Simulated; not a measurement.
# Ho2N2, PBE: a self-consistent calculation at fixed positions

Program: an electronic-structure code (development build), plane waves with its own PAW datasets. The cell is strained, with displaced atoms. It was generated, and needn't be a real material.

## Input

Lengths are in Å, energies in eV and positions fractional. Keys for the starting density, mixing and convergence are left out.

```yaml
crystal:
  lattice:
    - [-2.565269, 4.748086, 2.447674]
    - [2.303555, -0.017526, 2.221012]
    - [2.483057, 2.431451, -0.197028]
  atoms:
    - { symbol: Ho, position: [0.01436, 0.009588, 0.996703] }
    - { symbol: Ho, position: [0.506853, 0.497389, 0.992611] }
    - { symbol: "N", position: [0.249466, 0.760575, 0.485413] }
    - { symbol: "N", position: [0.751998, 0.257261, 0.493697] }
kpoints:
  mp_grid: { grid: [3, 6, 6], shift: [0.0, 0.0, 0.5] }
magnetization:
  spin_polarized: false
scf:
  occupations: { method: fermi_dirac }
  lower_state_search: "off"
hamiltonian:
  pseudopotentials: { kind: paw }
  xc: pbe
basis:
  ecutwfc: 420
```

## Result

- Free energy: -23406.9293 eV per cell, -5851.7323 eV per atom (its zero depends on the PAW datasets)
- Energy extrapolated to zero smearing: -23406.3622 eV per cell
- Valence electrons: 52
- k-points at the start of the run: 54
- Spin: not polarised

Electrons near each atom are the smooth valence density's integral over a sphere (radii in Å: Ho 1.40, N 1.02). The spheres may overlap, only waves up to 11 Å⁻¹ are summed, and the values aren't ionic charges.

| Atom | Electrons |
|---|---|
| Ho 1 | 19.15 |
| Ho 2 | 19.14 |
| N 3 | 4.83 |
| N 4 | 4.79 |

Long-wave Fourier components of the smooth valence density, as its integral over the cell times exp(-iG·r), in electrons:

| h k l | d, Å | Re | Im |
|---|---|---|---|
| 1 0 0 | 5.697 | 0.02 | -0.85 |
| 1 0 1 | 2.977 | -0.28 | -0.99 |
| 0 0 1 | 2.954 | 19.9 | 0.45 |
| 2 0 0 | 2.849 | 19.2 | -3.42 |
| 0 1 1 | 2.837 | 0.12 | -1.34 |
| 0 1 0 | 2.788 | 0.05 | -0.98 |
| 1 -1 0 | 2.678 | 18.7 | -1.44 |
| 1 1 1 | 2.649 | 18.5 | -1.39 |
| 1 -1 -1 | 2.443 | 28.7 | -1.88 |
| 2 0 1 | 2.406 | 28.1 | -1.92 |
| 1 0 -1 | 2.371 | 0.07 | -0.24 |
| 1 1 0 | 2.361 | 27.6 | -2.29 |
| 2 -1 0 | 2.172 | -0.15 | -0.18 |
| 2 1 1 | 2.121 | -0.38 | -1.94 |

This state isn't known to be the ground state.
